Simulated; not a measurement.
# SrO6GeTe, r2SCAN: a self-consistent calculation at fixed positions

Program: an electronic-structure code (development build), plane waves with its own PAW datasets. The cell is strained, with displaced atoms. It was generated, and needn't be a real material.

## Input

Lengths are in Å, energies in eV and positions fractional. Keys for the starting density, mixing and convergence are left out.

```yaml
crystal:
  lattice:
    - [2.574369, 4.460165, -0.001077]
    - [-2.572696, 4.459199, 0.000178]
    - [-0.001338, -0.000553, 5.491698]
  atoms:
    - { symbol: Sr, position: [0.020313, 0.981513, 0.001497] }
    - { symbol: O, position: [0.416499, 0.599454, 0.295282] }
    - { symbol: O, position: [0.016718, 0.353276, 0.313842] }
    - { symbol: O, position: [0.643806, 0.021103, 0.29523] }
    - { symbol: O, position: [0.990856, 0.64516, 0.710191] }
    - { symbol: O, position: [0.623787, 0.405936, 0.664966] }
    - { symbol: O, position: [0.384666, 0.994131, 0.698949] }
    - { symbol: Ge, position: [0.695739, 0.658519, 0.52739] }
    - { symbol: Te, position: [0.342389, 0.33078, 0.504889] }
kpoints:
  mp_grid: { grid: [4, 4, 4], shift: [0.0, 0.0, 0.5] }
magnetization:
  spin_polarized: false
scf:
  occupations: { method: fermi_dirac }
  lower_state_search: "off"
hamiltonian:
  pseudopotentials: { kind: paw }
  xc: r2scan
basis:
  ecutwfc: 500
```

## Result

- Free energy: -18264.8637 eV per cell, -2029.4293 eV per atom (its zero depends on the PAW datasets)
- Energy extrapolated to zero smearing: -18264.8637 eV per cell
- Valence electrons: 76
- k-points at the start of the run: 32
- Spin: not polarised

Electrons near each atom are the smooth valence density's integral over a sphere (radii in Å: Sr 1.40, O 0.95, Ge 1.40, Te 1.40). The spheres may overlap, only waves up to 11 Å⁻¹ are summed, and the values aren't ionic charges.

| Atom | Electrons |
|---|---|
| Sr 1 | 8.02 |
| O 2 | 5.74 |
| O 3 | 5.75 |
| O 4 | 5.73 |
| O 5 | 5.79 |
| O 6 | 5.96 |
| O 7 | 5.78 |
| Ge 8 | 14.55 |
| Te 9 | 15.07 |

Long-wave Fourier components of the smooth valence density, as the integral over the cell of the density times exp(-iG·r), in electrons:

| h k l | d, Å | Re | Im |
|---|---|---|---|
| 0 0 1 | 5.492 | -28.5 | 1.86 |
| 1 1 0 | 4.460 | -8.76 | 0.95 |
| 1 0 0 | 4.459 | -8.75 | 1.39 |
| 0 1 0 | 4.457 | -9.83 | -0.47 |
| 1 0 -1 | 3.462 | 16.8 | -2.62 |
| 1 1 -1 | 3.462 | 14.4 | 2.65 |
| 1 1 1 | 3.462 | 18.1 | -2.91 |
| 0 1 1 | 3.461 | 13.6 | 1.32 |
| 1 0 1 | 3.461 | 15.3 | -2.63 |
| 0 1 -1 | 3.460 | 22.0 | 3.38 |
| 0 0 2 | 2.746 | 1.87 | -4.29 |
| 2 1 0 | 2.575 | 6.95 | -1.78 |
| 1 2 0 | 2.574 | 7.79 | 1.39 |
| 1 -1 0 | 2.574 | 12.2 | -3.47 |

This state isn't known to be the ground state.
